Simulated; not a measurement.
# TmNi2Si2, PBE: a self-consistent calculation at fixed positions

Program: an electronic-structure code (development build), plane waves with its own PAW datasets. The cell is a known structure type with other elements put in, at an estimated volume. It was generated, and needn't be a real material.

## Input

Lengths are in Å, energies in eV and positions fractional. Keys for the starting density, mixing and convergence are left out.

```yaml
crystal:
  lattice:
    - [0.0, 3.992467, 0.0]
    - [3.992467, 0.0, 0.0]
    - [1.996234, 1.996234, -4.654236]
  atoms:
    - { symbol: Tm, position: [0.0, 0.0, 0.0] }
    - { symbol: Ni, position: [0.75, 0.25, 0.5] }
    - { symbol: Ni, position: [0.25, 0.75, 0.5] }
    - { symbol: Si, position: [0.375, 0.375, 0.25] }
    - { symbol: Si, position: [0.625, 0.625, 0.75] }
kpoints:
  mp_grid: { grid: [5, 5, 4], shift: [0.5, 0.5, 0.5] }
magnetization:
  spin_polarized: false
scf:
  occupations: { method: fermi_dirac }
  lower_state_search: "off"
hamiltonian:
  pseudopotentials: { kind: paw }
  xc: pbe
basis:
  ecutwfc: 420
```

## Result

- Free energy: -25866.2619 eV per cell, -5173.2524 eV per atom (its zero depends on the PAW datasets)
- Energy extrapolated to zero smearing: -25866.0340 eV per cell
- Valence electrons: 67
- k-points at the start of the run: 30
- Spin: not polarised

Electrons near each atom are the smooth valence density's integral over a sphere (radii in Å: Tm 1.40, Ni 1.38, Si 1.40). The spheres may overlap, only waves up to 11 Å⁻¹ are summed, and the values aren't ionic charges.

| Atom | Electrons |
|---|---|
| Tm 1 | 20.92 |
| Ni 2 | 17.99 |
| Ni 3 | 17.99 |
| Si 4 | 3.80 |
| Si 5 | 3.80 |

Long-wave Fourier components of the smooth valence density, as its integral over the cell times exp(-iG·r), in electrons:

| h k l | d, Å | Re | Im |
|---|---|---|---|
| 0 0 1 | 4.654 | -12.6 | 0.00 |
| 0 1 0 | 3.669 | 15.0 | 0.00 |
| 0 1 1 | 3.669 | 15.0 | 0.00 |
| 1 0 0 | 3.669 | 15.0 | 0.00 |
| 1 0 1 | 3.669 | 15.0 | 0.00 |
| 1 1 1 | 2.823 | -9.48 | 0.00 |
| 1 -1 0 | 2.823 | -9.48 | 0.00 |
| 0 1 2 | 2.450 | 14.5 | 0.00 |
| 0 1 -1 | 2.450 | 14.5 | 0.00 |
| 1 0 2 | 2.450 | 14.5 | 0.00 |
| 1 0 -1 | 2.450 | 14.5 | 0.00 |
| 1 1 0 | 2.414 | 37.7 | 0.00 |
| 1 1 2 | 2.414 | 37.7 | 0.00 |
| 1 -1 1 | 2.414 | 37.7 | 0.00 |

This state isn't known to be the ground state.
